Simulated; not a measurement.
# Ir2ZnTe4, r2SCAN: a self-consistent calculation at fixed positions

Program: an electronic-structure code (development build), plane waves with its own PAW datasets. The cell is a known structure type with other elements put in, then strained and with its atoms displaced. It was generated, and needn't be a real material.

## Input

Lengths are in Å, energies in eV and positions fractional. Keys for the starting density, mixing and convergence are left out.

```yaml
crystal:
  lattice:
    - [0.02954, 5.89907, 0.000395]
    - [5.857809, 0.02954, 0.002852]
    - [2.940769, 2.963903, -5.826673]
  atoms:
    - { symbol: Ir, position: [0.513938, 0.519917, 0.984525] }
    - { symbol: Zn, position: [0.992361, 0.990208, 0.993439] }
    - { symbol: Ir, position: [0.759491, 0.275599, 0.484172] }
    - { symbol: Te, position: [0.379806, 0.380542, 0.746653] }
    - { symbol: Te, position: [0.626474, 0.11765, 0.255345] }
    - { symbol: Te, position: [0.889217, 0.849757, 0.763949] }
    - { symbol: Te, position: [0.11774, 0.629031, 0.244614] }
kpoints:
  mp_grid: { grid: [4, 4, 3], shift: [0.5, 0.5, 0.5] }
magnetization:
  spin_polarized: false
scf:
  occupations: { method: fermi_dirac }
  lower_state_search: "off"
hamiltonian:
  pseudopotentials: { kind: paw }
  xc: r2scan
basis:
  ecutwfc: 500
```

## Result

- Free energy: -55201.2716 eV per cell, -7885.8959 eV per atom (its zero depends on the PAW datasets)
- Energy extrapolated to zero smearing: -55201.1797 eV per cell
- Valence electrons: 110
- k-points at the start of the run: 24
- Spin: not polarised

Electrons near each atom are the smooth valence density's integral over a sphere (radii in Å: Ir 1.40, Zn 1.40, Te 1.40). The spheres may overlap, only waves up to 11 Å⁻¹ are summed, and the values aren't ionic charges.

| Atom | Electrons |
|---|---|
| Ir 1 | 16.09 |
| Zn 2 | 11.61 |
| Ir 3 | 16.07 |
| Te 4 | 14.22 |
| Te 5 | 14.18 |
| Te 6 | 14.27 |
| Te 7 | 14.31 |

Long-wave Fourier components of the smooth valence density, as its integral over the cell times exp(-iG·r), in electrons:

| h k l | d, Å | Re | Im |
|---|---|---|---|
| 0 0 1 | 5.828 | 11.6 | 0.36 |
| 1 0 0 | 5.264 | -1.80 | 15.8 |
| 1 0 1 | 5.263 | -0.34 | -13.0 |
| 0 1 0 | 5.236 | -7.08 | -9.17 |
| 0 1 1 | 5.232 | -3.59 | 14.7 |
| 1 1 1 | 4.178 | 9.58 | 2.95 |
| 1 -1 0 | 4.136 | 9.45 | -3.96 |
| 1 1 0 | 3.397 | 30.0 | 37.4 |
| 1 1 2 | 3.394 | 30.3 | -39.9 |
| 1 -1 1 | 3.374 | 33.7 | 44.3 |
| 1 -1 -1 | 3.372 | 29.4 | -42.0 |
| 1 0 -1 | 3.245 | -2.95 | -8.21 |
| 1 0 2 | 3.245 | -6.43 | 11.3 |
| 0 1 -1 | 3.239 | 2.13 | 16.1 |

This state isn't known to be the ground state.
